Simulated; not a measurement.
# Br4Cu4Se4Hg4, a composed functional: a self-consistent calculation at fixed positions

Program: an electronic-structure code (development build), plane waves with its own PAW datasets. The cell is strained, with displaced atoms. It was generated, and needn't be a real material.

## Input

Lengths are in Å, energies in eV and positions fractional. Keys for the starting density, mixing and convergence are left out.

```yaml
crystal:
  lattice:
    - [10.209433, 0.366403, 0.031684]
    - [0.15488, 4.4151, 0.007732]
    - [0.028749, 0.016597, 9.286657]
  atoms:
    - { symbol: Br, position: [0.244036, 0.990179, 0.461914] }
    - { symbol: Br, position: [0.748295, 0.989568, 0.54104] }
    - { symbol: Cu, position: [0.084043, 0.007407, 0.21598] }
    - { symbol: Cu, position: [0.406339, 0.007859, 0.219018] }
    - { symbol: Cu, position: [0.595084, 0.991826, 0.786331] }
    - { symbol: Cu, position: [0.908225, 0.997262, 0.78377] }
    - { symbol: Br, position: [0.243669, 0.990042, 0.01973] }
    - { symbol: Br, position: [0.744318, 0.001444, 0.976609] }
    - { symbol: Se, position: [0.002789, 0.511715, 0.764752] }
    - { symbol: Se, position: [0.488168, 0.490994, 0.764403] }
    - { symbol: Se, position: [0.51043, 0.494073, 0.233428] }
    - { symbol: Se, position: [0.989473, 0.50315, 0.234045] }
    - { symbol: Hg, position: [0.245971, 0.499627, 0.775393] }
    - { symbol: Hg, position: [0.749614, 0.491224, 0.225341] }
    - { symbol: Hg, position: [0.999774, 0.506075, 0.496796] }
    - { symbol: Hg, position: [0.499882, 0.510699, 0.504038] }
kpoints:
  mp_grid: { grid: [2, 4, 2], shift: [0.0, 0.0, 0.0] }
magnetization:
  spin_polarized: false
scf:
  occupations: { method: fermi_dirac, width: 0.0165 }
  lower_state_search: "off"
hamiltonian:
  pseudopotentials: { kind: paw }
  xc: { exchange: r2scan, correlation: pbesol }
basis:
  ecutwfc: 500
```

## Result

- Free energy: -115049.8929 eV per cell, -7190.6183 eV per atom (its zero depends on the PAW datasets)
- Energy extrapolated to zero smearing: -115049.8929 eV per cell
- Valence electrons: 248
- k-points at the start of the run: 12
- Spin: not polarised

Electrons near each atom are the smooth valence density's integral over a sphere (radii in Å: Br 1.40, Cu 1.40, Se 1.40, Hg 1.40). The spheres may overlap, only waves up to 11 Å⁻¹ are summed, and the values aren't ionic charges.

| Atom | Electrons |
|---|---|
| Br 1 | 6.07 |
| Br 2 | 6.09 |
| Cu 3 | 18.44 |
| Cu 4 | 18.35 |
| Cu 5 | 18.45 |
| Cu 6 | 18.46 |
| Br 7 | 6.16 |
| Br 8 | 6.20 |
| Se 9 | 15.24 |
| Se 10 | 15.24 |
| Se 11 | 15.21 |
| Se 12 | 15.27 |
| Hg 13 | 18.59 |
| Hg 14 | 18.62 |
| Hg 15 | 18.59 |
| Hg 16 | 18.59 |

Long-wave Fourier components of the smooth valence density, as its integral over the cell times exp(-iG·r), in electrons:

| h k l | d, Å | Re | Im |
|---|---|---|---|
| 1 0 0 | 10.190 | 1.47 | 1.53 |
| 0 0 1 | 9.287 | -10.1 | 0.26 |
| 1 0 1 | 6.885 | -3.52 | -0.19 |
| 1 0 -1 | 6.843 | 3.77 | 1.14 |
| 2 0 0 | 5.095 | 62.2 | 0.06 |
| 0 0 2 | 4.643 | -94.1 | 0.46 |
| 2 0 1 | 4.478 | -25.6 | -2.46 |
| 2 0 -1 | 4.456 | -26.2 | 0.96 |
| 0 1 0 | 4.407 | -30.3 | 1.14 |
| 1 0 2 | 4.235 | -3.54 | -0.46 |
| 1 0 -2 | 4.216 | 1.82 | -1.85 |
| 1 1 0 | 4.153 | 0.08 | 1.85 |
| 0 1 1 | 3.986 | 30.4 | -2.07 |
| 0 1 -1 | 3.976 | 38.0 | -2.08 |

This state isn't known to be the ground state.
